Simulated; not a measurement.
# H4S4Li4, a composed functional: a self-consistent calculation at fixed positions

Program: an electronic-structure code (development build), plane waves with its own PAW datasets. The cell is disordered. It was generated, and needn't be a real material.

## Input

Lengths are in Å, energies in eV and positions fractional. Keys for the starting density, mixing and convergence are left out.

```yaml
crystal:
  lattice:
    - [7.307455, -0.832255, 1.114605]
    - [0.957568, 5.286456, -0.107355]
    - [0.082192, 0.502228, 5.066556]
  atoms:
    - { symbol: H, position: [0.982653, 0.07274, 0.063832] }
    - { symbol: H, position: [0.144575, 0.61081, 0.10138] }
    - { symbol: H, position: [0.960486, 0.318691, 0.344642] }
    - { symbol: H, position: [0.190559, 0.341872, 0.959782] }
    - { symbol: S, position: [0.477565, 0.805009, 0.607646] }
    - { symbol: S, position: [0.113059, 0.877968, 0.729131] }
    - { symbol: S, position: [0.532245, 0.660942, 0.103736] }
    - { symbol: S, position: [0.233869, 0.965351, 0.203502] }
    - { symbol: Li, position: [0.901645, 0.442677, 0.848619] }
    - { symbol: Li, position: [0.600123, 0.152112, 0.175137] }
    - { symbol: Li, position: [0.865568, 0.741027, 0.335151] }
    - { symbol: Li, position: [0.260712, 0.40783, 0.474532] }
kpoints:
  mp_grid: { grid: [3, 4, 4], shift: [0.0, 0.5, 0.0] }
magnetization:
  spin_polarized: false
scf:
  occupations: { method: fermi_dirac }
  lower_state_search: "off"
hamiltonian:
  pseudopotentials: { kind: paw }
  xc: { exchange: r2scan, correlation: pbesol }
basis:
  ecutwfc: 500
```

## Result

- Free energy: -4516.7935 eV per cell, -376.3995 eV per atom (its zero depends on the PAW datasets)
- Energy extrapolated to zero smearing: -4516.7247 eV per cell
- Valence electrons: 40
- k-points at the start of the run: 24
- Spin: not polarised

Electrons near each atom are the smooth valence density's integral over a sphere (radii in Å: H 0.66, S 1.32, Li 1.40). The spheres may overlap, only waves up to 11 Å⁻¹ are summed, and the values aren't ionic charges.

| Atom | Electrons |
|---|---|
| H 1 | 0.51 |
| H 2 | 0.47 |
| H 3 | 0.54 |
| H 4 | 0.52 |
| S 5 | 5.05 |
| S 6 | 5.03 |
| S 7 | 5.10 |
| S 8 | 5.01 |
| Li 9 | 2.31 |
| Li 10 | 2.33 |
| Li 11 | 2.35 |
| Li 12 | 2.31 |

Long-wave Fourier components of the smooth valence density, as its integral over the cell times exp(-iG·r), in electrons:

| h k l | d, Å | Re | Im |
|---|---|---|---|
| 1 0 0 | 7.341 | -1.46 | -7.24 |
| 0 1 0 | 5.349 | 3.17 | 9.48 |
| 0 0 1 | 5.019 | 1.48 | -3.64 |
| 1 0 1 | 4.466 | 1.13 | 4.61 |
| 1 1 0 | 4.431 | 1.77 | -8.20 |
| 1 -1 0 | 4.223 | -0.54 | -0.40 |
| 1 0 -1 | 3.881 | -0.64 | -1.39 |
| 0 1 1 | 3.798 | -2.46 | -2.14 |
| 2 0 0 | 3.670 | 3.59 | -3.00 |
| 1 1 1 | 3.599 | 3.18 | -0.77 |
| 0 1 -1 | 3.536 | 0.85 | -0.76 |
| 1 -1 1 | 3.280 | -0.91 | -3.42 |
| 2 0 1 | 3.200 | 0.95 | -0.45 |
| 1 -1 -1 | 3.185 | 0.46 | 0.52 |

This state isn't known to be the ground state.
